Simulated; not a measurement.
# FeO3Ba, LDA +U: a self-consistent calculation at fixed positions

Program: an electronic-structure code (development build), plane waves with its own PAW datasets. The cell is strained, with displaced atoms. It was generated, and needn't be a real material.

## Input

Lengths are in Å, energies in eV and positions fractional. Keys for the starting density, mixing and convergence are left out.

```yaml
crystal:
  lattice:
    - [3.998164, -9.4e-05, 0.002912]
    - [-9.4e-05, 3.991173, 0.000791]
    - [0.002912, 0.000791, 3.995448]
  atoms:
    - { symbol: Fe, position: [0.523254, 0.495271, 0.493817], spin: 4.0 }
    - { symbol: O, position: [0.485695, 0.499125, 0.009333] }
    - { symbol: O, position: [0.985405, 0.506208, 0.508788] }
    - { symbol: O, position: [0.50919, 0.999654, 0.516829] }
    - { symbol: Ba, position: [0.003552, 0.001828, 0.99321] }
kpoints:
  mp_grid: { grid: [5, 5, 5], shift: [0.5, 0.5, 0.0] }
magnetization:
  spin_polarized: true
scf:
  occupations: { method: fermi_dirac }
hamiltonian:
  pseudopotentials: { kind: paw }
  xc: lda
  hubbard:
    projectors: all-electron-ortho-atomic
    sites: [{ species: Fe, l: d, u_eff: 5.28 }]
    double_counting: amf
basis:
  ecutwfc: 420
```

## Result

- Free energy: -11868.7471 eV per cell, -2373.7494 eV per atom (its zero depends on the PAW datasets)
- Energy extrapolated to zero smearing: -11868.7190 eV per cell
- Valence electrons: 44
- k-points at the start of the run: 63
- Spin: collinear
- Total spin moment of the cell: about 0.1 μB

Electrons near each atom are the smooth valence density's integral over a sphere (radii in Å: Fe 1.40, O 0.95, Ba 1.40). The spheres may overlap, only waves up to 11 Å⁻¹ are summed, and the values aren't ionic charges. The spin moments are the program's own, from other spheres that don't overlap.

| Atom | Electrons | Spin moment, μB |
|---|---|---|
| Fe 1 | 16.14 | 0.27 |
| O 2 | 5.58 | -0.08 |
| O 3 | 5.60 | 0.03 |
| O 4 | 5.58 | -0.14 |
| Ba 5 | 7.43 | 0.00 |

Eigenvalues of the Hubbard occupation matrices (spin up; spin down):

- Fe 1 3d: 0.19 0.38 0.65 0.98 0.99; 0.20 0.33 0.39 0.99 1.00

Long-wave Fourier components of the smooth valence density, as its integral over the cell times exp(-iG·r), in electrons:

| h k l | d, Å | Re | Im |
|---|---|---|---|
| 1 0 0 | 3.998 | -12.4 | 2.06 |
| 0 0 1 | 3.995 | -12.6 | 0.25 |
| 0 1 0 | 3.991 | -12.5 | -0.26 |
| 1 0 1 | 2.828 | 9.48 | -2.11 |
| 1 -1 0 | 2.825 | 9.38 | -1.90 |
| 1 1 0 | 2.825 | 9.46 | -0.96 |
| 0 1 1 | 2.824 | 9.50 | 1.12 |
| 1 0 -1 | 2.824 | 9.39 | -3.28 |
| 0 1 -1 | 2.823 | 9.58 | -0.94 |
| 1 1 1 | 2.308 | 3.01 | 0.31 |
| 1 -1 1 | 2.307 | 3.05 | 1.14 |
| 1 -1 -1 | 2.306 | 3.18 | 3.30 |
| 1 1 -1 | 2.305 | 3.09 | 2.47 |
| 2 0 0 | 1.999 | 17.7 | -1.69 |

This state isn't known to be the ground state.
